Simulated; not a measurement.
# Pr3InO, a composed functional: a self-consistent calculation at fixed positions

Program: an electronic-structure code (development build), plane waves with its own PAW datasets. The cell matches entry 2215687 of the Crystallography Open Database, at 1.029 times its volume per atom.

## Input

Lengths are in Å, energies in eV and positions fractional. Keys for the starting density, mixing and convergence are left out.

```yaml
crystal:
  lattice:
    - [5.029262, 0.0, 0.0]
    - [0.0, 5.029262, 0.0]
    - [0.0, 0.0, 5.029262]
  atoms:
    - { symbol: Pr, position: [0.0, 0.5, 0.5], spin: 2.0 }
    - { symbol: Pr, position: [0.5, 0.0, 0.5], spin: 2.0 }
    - { symbol: Pr, position: [0.5, 0.5, 0.0], spin: 2.0 }
    - { symbol: In, position: [0.0, 0.0, 0.0], spin: 0.0 }
    - { symbol: O, position: [0.5, 0.5, 0.5], spin: 0.0 }
kpoints:
  mp_grid: { grid: [4, 4, 4], shift: [0, 0, 0] }
magnetization:
  spin_polarized: true
scf:
  occupations: { method: fermi_dirac, width: 0.1009 }
hamiltonian:
  pseudopotentials: { kind: paw }
  xc:
    exchange: pbe
    correlation: pbe
    exx: { coeff: 0.364, omega: 0.256 }
basis:
  ecutwfc: 420
```

## Result

- Free energy: -26993.7188 eV per cell, -5398.7438 eV per atom (its zero depends on the PAW datasets)
- Energy extrapolated to zero smearing: -26993.6844 eV per cell
- Valence electrons: 58
- k-points at the start of the run: 10
- Spin: collinear
- Total spin moment of the cell: about 7.1 μB

Electrons near each atom are the smooth valence density's integral over a sphere (radii in Å: Pr 1.40, In 1.40, O 0.95). The spheres may overlap, only waves up to 11 Å⁻¹ are summed, and the values aren't ionic charges. The spin moments are the program's own, from other spheres that don't overlap.

| Atom | Electrons | Spin moment, μB |
|---|---|---|
| Pr 1 | 10.39 | 2.04 |
| Pr 2 | 10.40 | 2.04 |
| Pr 3 | 10.40 | 2.04 |
| In 4 | 11.48 | -0.08 |
| O 5 | 5.71 | -0.02 |

Long-wave Fourier components of the smooth valence density, as its integral over the cell times exp(-iG·r), in electrons:

| h k l | d, Å | Re | Im |
|---|---|---|---|
| 0 0 1 | 5.029 | -4.03 | 0.00 |
| 0 1 0 | 5.029 | -4.03 | 0.00 |
| 1 0 0 | 5.029 | -4.03 | 0.00 |
| 0 1 1 | 3.556 | 6.74 | 0.00 |
| 0 1 -1 | 3.556 | 6.74 | 0.00 |
| 1 0 1 | 3.556 | 6.73 | 0.00 |
| 1 0 -1 | 3.556 | 6.73 | 0.00 |
| 1 1 0 | 3.556 | 6.72 | 0.00 |
| 1 -1 0 | 3.556 | 6.72 | 0.00 |
| 1 1 1 | 2.904 | 18.7 | 0.00 |
| 1 1 -1 | 2.904 | 18.7 | 0.00 |
| 1 -1 1 | 2.904 | 18.7 | 0.00 |
| 1 -1 -1 | 2.904 | 18.7 | 0.00 |
| 0 0 2 | 2.515 | 22.7 | 0.00 |

This state isn't known to be the ground state. An open f shell has many self-consistent states, and a run often ends in a higher one.
